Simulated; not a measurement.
# Rb3Tl, a composed functional: a self-consistent calculation at fixed positions

Program: an electronic-structure code (development build), plane waves with its own PAW datasets. The cell is a known structure type with other elements put in, then strained and with its atoms displaced. It was generated, and needn't be a real material.

## Input

Lengths are in Å, energies in eV and positions fractional. Keys for the starting density, mixing and convergence are left out.

```yaml
crystal:
  lattice:
    - [5.301582, -0.019452, 0.119525]
    - [-0.019452, 5.468446, 0.188876]
    - [0.119525, 0.188876, 5.13574]
  atoms:
    - { symbol: Rb, position: [0.997837, 0.520119, 0.492604] }
    - { symbol: Rb, position: [0.518536, 0.023, 0.483751] }
    - { symbol: Rb, position: [0.45373, 0.529445, 0.964442] }
    - { symbol: Tl, position: [0.987544, 0.957393, 0.978833] }
kpoints:
  mp_grid: { grid: [2, 2, 2], shift: [0, 0, 0] }
magnetization:
  spin_polarized: false
scf:
  occupations: { method: fermi_dirac }
hamiltonian:
  pseudopotentials: { kind: paw }
  xc: { exchange: pbesol, correlation: pbesol, exx: { coeff: 0.193 } }
basis:
  ecutwfc: 420
```

## Result

The hybrid ran on the mesh above. Its free energy and density were then corrected to a 4×4×4 mesh, by adding the change that a PBEsol run showed between the two meshes.

- Free energy: -21015.8177 eV per cell, -5253.9544 eV per atom (its zero depends on the PAW datasets)
- Valence electrons: 40
- k-points at the start of the run: 8
- Spin: not polarised

Electrons near each atom are the smooth valence density's integral over a sphere (radii in Å: Rb 1.40, Tl 1.40). The spheres may overlap, only waves up to 11 Å⁻¹ are summed, and the values aren't ionic charges.

| Atom | Electrons |
|---|---|
| Rb 1 | 7.50 |
| Rb 2 | 7.49 |
| Rb 3 | 7.50 |
| Tl 4 | 11.31 |

Long-wave Fourier components of the smooth valence density, as its integral over the cell times exp(-iG·r), in electrons:

| h k l | d, Å | Re | Im |
|---|---|---|---|
| 0 1 0 | 5.458 | 3.66 | 3.94 |
| 1 0 0 | 5.297 | 4.19 | -0.21 |
| 0 0 1 | 5.122 | 3.73 | 1.85 |
| 0 1 1 | 3.876 | 2.61 | 2.98 |
| 1 -1 0 | 3.820 | 2.57 | -0.11 |
| 1 1 0 | 3.783 | 2.81 | 5.35 |
| 1 0 1 | 3.770 | 3.76 | -1.16 |
| 0 1 -1 | 3.608 | 3.53 | 3.49 |
| 1 0 -1 | 3.600 | 2.98 | -1.70 |
| 1 1 1 | 3.171 | 19.3 | 3.79 |
| 1 -1 -1 | 3.087 | 19.3 | -1.10 |
| 1 -1 1 | 3.038 | 18.5 | 3.59 |
| 1 1 -1 | 2.929 | 18.2 | -1.13 |
| 0 2 0 | 2.729 | 15.6 | -0.12 |

This state isn't known to be the ground state.
